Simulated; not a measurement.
# Bi2O4BrEr, a composed functional: a self-consistent calculation at fixed positions

Program: an electronic-structure code (development build), plane waves with its own PAW datasets. The cell is disordered. It was generated, and needn't be a real material.

## Input

Lengths are in Å, energies in eV and positions fractional. Keys for the starting density, mixing and convergence are left out.

```yaml
crystal:
  lattice:
    - [5.451643, 0.624492, 0.01696]
    - [0.312525, 5.926023, 0.139316]
    - [-0.037352, 0.980452, 4.66762]
  atoms:
    - { symbol: Bi, position: [0.078532, 0.199566, 0.781699] }
    - { symbol: Bi, position: [0.162994, 0.673818, 0.848475] }
    - { symbol: O, position: [0.417558, 0.826135, 0.372446] }
    - { symbol: O, position: [0.993958, 0.974124, 0.379592] }
    - { symbol: O, position: [0.767501, 0.978381, 0.066238] }
    - { symbol: O, position: [0.087097, 0.621512, 0.363418] }
    - { symbol: Br, position: [0.650749, 0.733759, 0.796849] }
    - { symbol: Er, position: [0.559977, 0.345473, 0.375247] }
kpoints:
  mp_grid: { grid: [4, 3, 4], shift: [0.0, 0.5, 0.5] }
magnetization:
  spin_polarized: false
scf:
  occupations: { method: fermi_dirac }
  lower_state_search: "off"
hamiltonian:
  pseudopotentials: { kind: paw }
  xc: { exchange: slater, correlation: pbe }
basis:
  ecutwfc: 420
```

## Result

- Free energy: -40591.6226 eV per cell, -5073.9528 eV per atom (its zero depends on the PAW datasets)
- Energy extrapolated to zero smearing: -40591.2603 eV per cell
- Valence electrons: 83
- k-points at the start of the run: 24
- Spin: not polarised

Electrons near each atom are the smooth valence density's integral over a sphere (radii in Å: Bi 1.40, O 0.95, Br 1.40, Er 1.40). The spheres may overlap, only waves up to 11 Å⁻¹ are summed, and the values aren't ionic charges.

| Atom | Electrons |
|---|---|
| Bi 1 | 12.70 |
| Bi 2 | 12.73 |
| O 3 | 5.27 |
| O 4 | 5.25 |
| O 5 | 5.27 |
| O 6 | 5.35 |
| Br 7 | 6.02 |
| Er 8 | 19.78 |

Long-wave Fourier components of the smooth valence density, as its integral over the cell times exp(-iG·r), in electrons:

| h k l | d, Å | Re | Im |
|---|---|---|---|
| 0 1 0 | 5.699 | -3.56 | -0.64 |
| 1 0 0 | 5.410 | 2.18 | -4.58 |
| 0 0 1 | 4.643 | -8.94 | -2.00 |
| 1 1 0 | 4.296 | 18.4 | 11.3 |
| 0 1 1 | 4.084 | 1.41 | 10.3 |
| 1 -1 0 | 3.634 | 1.29 | -2.31 |
| 1 0 -1 | 3.559 | 1.00 | -18.0 |
| 1 0 1 | 3.489 | 21.6 | 15.4 |
| 1 1 1 | 3.432 | 2.99 | -11.9 |
| 0 1 -1 | 3.255 | 9.82 | 6.41 |
| 1 -1 -1 | 3.111 | 12.3 | 12.8 |
| 1 1 -1 | 2.934 | -21.2 | 10.0 |
| 0 2 0 | 2.850 | -11.9 | 3.77 |
| 0 2 1 | 2.721 | 20.3 | -22.9 |

This state isn't known to be the ground state.
